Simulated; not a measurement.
# N6B2Pt2, a composed functional: a self-consistent calculation at fixed positions

Program: an electronic-structure code (development build), plane waves with its own PAW datasets. The cell is a known structure type with other elements put in, at an estimated volume. It was generated, and needn't be a real material.

## Input

Lengths are in Å, energies in eV and positions fractional. Keys for the starting density, mixing and convergence are left out.

```yaml
crystal:
  lattice:
    - [-2.056206, 0.0, 4.644476]
    - [4.454484, 0.0, 0.0]
    - [1.199139, 4.373792, 2.322238]
  atoms:
    - { symbol: "N", position: [0.07831, 0.09689, 0.86722] }
    - { symbol: "N", position: [0.94553, 0.46411, 0.13278] }
    - { symbol: B, position: [0.7241, 0.8051, 0.0478] }
    - { symbol: B, position: [0.7719, 0.3529, 0.9522] }
    - { symbol: "N", position: [0.51661, 0.96001, 0.10538] }
    - { symbol: "N", position: [0.62199, 0.56539, 0.89462] }
    - { symbol: "N", position: [0.69343, 0.57983, 0.33474] }
    - { symbol: "N", position: [0.02817, 0.41457, 0.66526] }
    - { symbol: Pt, position: [0.11348, 0.0855, 0.35108] }
    - { symbol: Pt, position: [0.46456, 0.93658, 0.64892] }
kpoints:
  mp_grid: { grid: [3, 3, 3], shift: [0, 0, 0] }
magnetization:
  spin_polarized: false
scf:
  occupations: { method: fermi_dirac }
hamiltonian:
  pseudopotentials: { kind: paw }
  xc:
    exchange: hjs_pbesol
    correlation: pbesol
    exx: { coeff: 0.221, omega: 0.289 }
total_charge: 2
basis:
  ecutwfc: 420
```

## Result

The hybrid ran on the mesh above. Its free energy and density were then corrected to a 5×5×4 mesh, by adding the change that a PBEsol run showed between the two meshes.

- Free energy: -27431.9473 eV per cell, -2743.1947 eV per atom (its zero depends on the PAW datasets)
- Valence electrons: 70
- k-points at the start of the run: 10
- Spin: not polarised

Electrons near each atom are the smooth valence density's integral over a sphere (radii in Å: N 1.02, B 1.15, Pt 1.40). The spheres may overlap, only waves up to 11 Å⁻¹ are summed, and the values aren't ionic charges.

| Atom | Electrons |
|---|---|
| N 1 | 4.66 |
| N 2 | 4.66 |
| B 3 | 4.95 |
| B 4 | 4.95 |
| N 5 | 4.92 |
| N 6 | 4.92 |
| N 7 | 4.64 |
| N 8 | 4.64 |
| Pt 9 | 16.34 |
| Pt 10 | 16.34 |

Long-wave Fourier components of the smooth valence density, as its integral over the cell times exp(-iG·r), in electrons:

| h k l | d, Å | Re | Im |
|---|---|---|---|
| 0 0 1 | 4.374 | -4.82 | 0.00 |
| 1 0 0 | 4.102 | -0.23 | -2.45 |
| 1 0 1 | 4.102 | -0.23 | -2.45 |
| 0 1 0 | 3.692 | 14.9 | -1.86 |
| 0 1 1 | 3.692 | -14.9 | 1.86 |
| 1 -1 1 | 2.935 | -5.12 | -12.9 |
| 1 -1 -1 | 2.935 | 5.12 | 12.9 |
| 1 0 2 | 2.470 | -0.21 | 15.5 |
| 1 0 -1 | 2.470 | -0.20 | 15.5 |
| 2 -1 0 | 2.403 | 13.9 | -2.64 |
| 2 -1 1 | 2.403 | -13.9 | 2.64 |
| 0 1 2 | 2.371 | 3.88 | -0.18 |
| 0 1 -1 | 2.371 | -3.89 | 0.18 |
| 2 0 1 | 2.322 | -8.77 | 7.69 |

This state isn't known to be the ground state.
